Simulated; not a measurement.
# H4Pd4Ba2, a composed functional: a self-consistent calculation at fixed positions

Program: an electronic-structure code (development build), plane waves with its own PAW datasets. The cell is a known structure type with other elements put in, at an estimated volume. It was generated, and needn't be a real material.

## Input

Lengths are in Å, energies in eV and positions fractional. Keys for the starting density, mixing and convergence are left out.

```yaml
crystal:
  lattice:
    - [4.178883, 0.0, 0.0]
    - [0.0, 4.178883, 0.0]
    - [0.0, 0.0, 10.121254]
  atoms:
    - { symbol: H, position: [0.0, 0.5, 0.867] }
    - { symbol: H, position: [0.5, 0.0, 0.133] }
    - { symbol: Pd, position: [0.0, 0.0, 0.0] }
    - { symbol: Pd, position: [0.5, 0.5, 0.0] }
    - { symbol: Pd, position: [0.0, 0.5, 0.631] }
    - { symbol: Pd, position: [0.5, 0.0, 0.369] }
    - { symbol: Ba, position: [0.0, 0.5, 0.253] }
    - { symbol: Ba, position: [0.5, 0.0, 0.747] }
    - { symbol: H, position: [0.0, 0.0, 0.5] }
    - { symbol: H, position: [0.5, 0.5, 0.5] }
kpoints:
  mp_grid: { grid: [3, 3, 1], shift: [0, 0, 0] }
magnetization:
  spin_polarized: false
scf:
  occupations: { method: fermi_dirac, width: 0.0303 }
hamiltonian:
  pseudopotentials: { kind: paw }
  xc: { exchange: pbe, correlation: pbe, exx: { coeff: 0.447 } }
basis:
  ecutwfc: 420
```

## Result

The hybrid ran on the mesh above. Its free energy and density were then corrected to a 4×4×2 mesh, by adding the change that a PBE run showed between the two meshes.

- Free energy: -39882.6663 eV per cell, -3988.2666 eV per atom (its zero depends on the PAW datasets)
- Valence electrons: 96
- k-points at the start of the run: 3
- Spin: not polarised

Electrons near each atom are the smooth valence density's integral over a sphere (radii in Å: H 0.66, Pd 1.40, Ba 1.40). The spheres may overlap, only waves up to 11 Å⁻¹ are summed, and the values aren't ionic charges.

| Atom | Electrons |
|---|---|
| H 1 | 0.50 |
| H 2 | 0.50 |
| Pd 3 | 17.19 |
| Pd 4 | 17.19 |
| Pd 5 | 17.16 |
| Pd 6 | 17.16 |
| Ba 7 | 7.36 |
| Ba 8 | 7.36 |
| H 9 | 0.51 |
| H 10 | 0.51 |

Long-wave Fourier components of the smooth valence density, as its integral over the cell times exp(-iG·r), in electrons:

| h k l | d, Å | Re | Im |
|---|---|---|---|
| 0 0 1 | 10.121 | 10.1 | 0.00 |
| 0 0 2 | 5.061 | 17.2 | 0.00 |
| 0 1 1 | 3.863 | 0.00 | -11.6 |
| 0 1 -1 | 3.863 | 0.00 | 11.6 |
| 1 0 1 | 3.863 | 0.00 | 11.6 |
| 1 0 -1 | 3.863 | 0.00 | -11.6 |
| 0 0 3 | 3.374 | 43.4 | 0.00 |
| 0 1 2 | 3.222 | 0.00 | 23.0 |
| 0 1 -2 | 3.222 | 0.00 | -23.0 |
| 1 0 2 | 3.222 | 0.00 | -23.0 |
| 1 0 -2 | 3.222 | 0.00 | 23.0 |
| 1 1 0 | 2.955 | -6.58 | 0.00 |
| 1 -1 0 | 2.955 | -6.58 | 0.00 |
| 1 1 1 | 2.837 | 35.7 | 0.00 |

This state isn't known to be the ground state.
